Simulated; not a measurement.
# Fe4Sb4S4, r2SCAN +U: a self-consistent calculation at fixed positions

Program: an electronic-structure code (development build), plane waves with its own PAW datasets. The cell is disordered. It was generated, and needn't be a real material.

## Input

Lengths are in Å, energies in eV and positions fractional. Keys for the starting density, mixing and convergence are left out.

```yaml
crystal:
  lattice:
    - [6.094259, -0.825633, 1.04971]
    - [-0.848896, 6.267735, 0.642692]
    - [0.589016, -0.868984, 5.969117]
  atoms:
    - { symbol: Fe, position: [0.982246, 0.643666, 0.527312] }
    - { symbol: Fe, position: [0.565357, 0.410124, 0.771685] }
    - { symbol: Fe, position: [0.880285, 0.428724, 0.012899] }
    - { symbol: Fe, position: [0.256161, 0.457855, 0.179718] }
    - { symbol: Sb, position: [0.283211, 0.723616, 0.797101] }
    - { symbol: Sb, position: [0.14243, 0.119243, 0.886103] }
    - { symbol: Sb, position: [0.939957, 0.185883, 0.535172] }
    - { symbol: Sb, position: [0.713452, 0.852224, 0.876992] }
    - { symbol: S, position: [0.602079, 0.234253, 0.377244] }
    - { symbol: S, position: [0.327511, 0.009234, 0.203628] }
    - { symbol: S, position: [0.546003, 0.606702, 0.414532] }
    - { symbol: S, position: [0.912729, 0.81128, 0.190462] }
kpoints:
  mp_grid: { grid: [3, 3, 3], shift: [0.5, 0.0, 0.0] }
magnetization:
  spin_polarized: false
scf:
  occupations: { method: gaussian, width: 0.2978 }
  lower_state_search: "off"
hamiltonian:
  pseudopotentials: { kind: paw }
  xc: r2scan
  hubbard:
    projectors: all-electron-ortho-atomic
    sites: [{ species: Fe, l: d, u_eff: 3.56 }]
basis:
  ecutwfc: 500
```

## Result

- Free energy: -47540.3802 eV per cell, -3961.6983 eV per atom (its zero depends on the PAW datasets)
- Energy extrapolated to zero smearing: -47540.2423 eV per cell
- Valence electrons: 148
- k-points at the start of the run: 14
- Spin: not polarised

Electrons near each atom are the smooth valence density's integral over a sphere (radii in Å: Fe 1.40, Sb 1.40, S 1.32). The spheres may overlap, only waves up to 11 Å⁻¹ are summed, and the values aren't ionic charges.

| Atom | Electrons |
|---|---|
| Fe 1 | 15.28 |
| Fe 2 | 15.46 |
| Fe 3 | 15.28 |
| Fe 4 | 15.29 |
| Sb 5 | 13.20 |
| Sb 6 | 13.27 |
| Sb 7 | 13.09 |
| Sb 8 | 13.18 |
| S 9 | 5.29 |
| S 10 | 5.26 |
| S 11 | 5.33 |
| S 12 | 5.45 |

Eigenvalues of the Hubbard occupation matrices (for one spin):

- Fe 1 3d: 0.18 0.32 0.96 0.97 0.98
- Fe 2 3d: 0.11 0.65 0.84 0.93 0.95
- Fe 3 3d: 0.19 0.31 0.95 0.97 0.98
- Fe 4 3d: 0.09 0.44 0.94 0.96 0.97

Long-wave Fourier components of the smooth valence density, as its integral over the cell times exp(-iG·r), in electrons:

| h k l | d, Å | Re | Im |
|---|---|---|---|
| 0 1 0 | 6.165 | -25.2 | -1.71 |
| 0 0 1 | 5.818 | 13.8 | 19.8 |
| 1 0 0 | 5.817 | 18.7 | 0.04 |
| 1 -1 0 | 4.847 | 2.78 | 1.35 |
| 1 0 1 | 4.831 | -14.9 | -11.3 |
| 0 1 1 | 4.262 | -6.90 | 2.68 |
| 0 1 -1 | 4.201 | 5.40 | -8.00 |
| 1 -1 1 | 4.201 | 12.7 | 9.92 |
| 1 1 0 | 3.803 | 4.94 | -2.00 |
| 1 0 -1 | 3.643 | 1.86 | -0.87 |
| 1 1 1 | 3.500 | 3.25 | 5.73 |
| 1 -1 -1 | 3.380 | -1.23 | 0.78 |
| 0 2 0 | 3.083 | 1.84 | 2.86 |
| 1 -2 0 | 3.040 | 12.4 | 17.6 |

This state isn't known to be the ground state.
